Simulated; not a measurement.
# Te2, a composed functional: a self-consistent calculation at fixed positions

Program: an electronic-structure code (development build), plane waves with its own PAW datasets. The system is an isolated atom, molecule or cluster in a periodic box.

## Input

Lengths are in Å, energies in eV and positions fractional. Keys for the starting density, mixing and convergence are left out.

```yaml
crystal:
  lattice:
    - [10.082329, 0.0, 0.0]
    - [0.0, 13.129676, 0.0]
    - [0.0, 0.0, 10.969978]
  atoms:
    - { symbol: Te, position: [0.951969, 0.518601, 0.500523] }
    - { symbol: Te, position: [0.103362, 0.735246, 0.399581] }
kpoints:
  mp_grid: { grid: [1, 1, 1], shift: [0.0, 0.0, 0.0] }
magnetization:
  spin_polarized: false
scf:
  occupations: { method: fermi_dirac }
  lower_state_search: "off"
hamiltonian:
  pseudopotentials: { kind: paw }
  xc: { exchange: r2scan, correlation: pbesol }
basis:
  ecutwfc: 500
```

## Result

- Free energy: -14004.5883 eV per cell, -7002.2941 eV per atom (its zero depends on the PAW datasets)
- Energy extrapolated to zero smearing: -14004.4470 eV per cell
- Valence electrons: 32
- k-points at the start of the run: 1
- Spin: not polarised

Electrons near each atom are the smooth valence density's integral over a sphere (radii in Å: Te 1.40). The spheres may overlap, only waves up to 11 Å⁻¹ are summed, and the values aren't ionic charges.

| Atom | Electrons |
|---|---|
| Te 1 | 13.77 |
| Te 2 | 13.78 |

Long-wave Fourier components of the smooth valence density, as its integral over the cell times exp(-iG·r), in electrons:

| h k l | d, Å | Re | Im |
|---|---|---|---|
| 0 1 0 | 13.130 | -16.8 | 17.2 |
| 0 0 1 | 10.970 | -27.5 | -8.93 |
| 1 0 0 | 10.082 | 26.4 | -4.64 |
| 0 1 1 | 8.418 | 24.3 | -12.8 |
| 0 1 -1 | 8.418 | 7.13 | -14.4 |
| 1 1 0 | 7.997 | -6.72 | 9.83 |
| 1 -1 0 | 7.997 | -23.1 | -16.6 |
| 1 0 1 | 7.423 | -28.1 | -3.95 |
| 1 0 -1 | 7.423 | -17.9 | 9.49 |
| 0 2 0 | 6.565 | -0.14 | -5.97 |
| 1 1 1 | 6.462 | 14.8 | -11.4 |
| 1 1 -1 | 6.462 | 0.81 | -2.76 |
| 1 -1 1 | 6.462 | 14.3 | 19.4 |
| 1 -1 -1 | 6.462 | 26.3 | 8.41 |

This state isn't known to be the ground state.
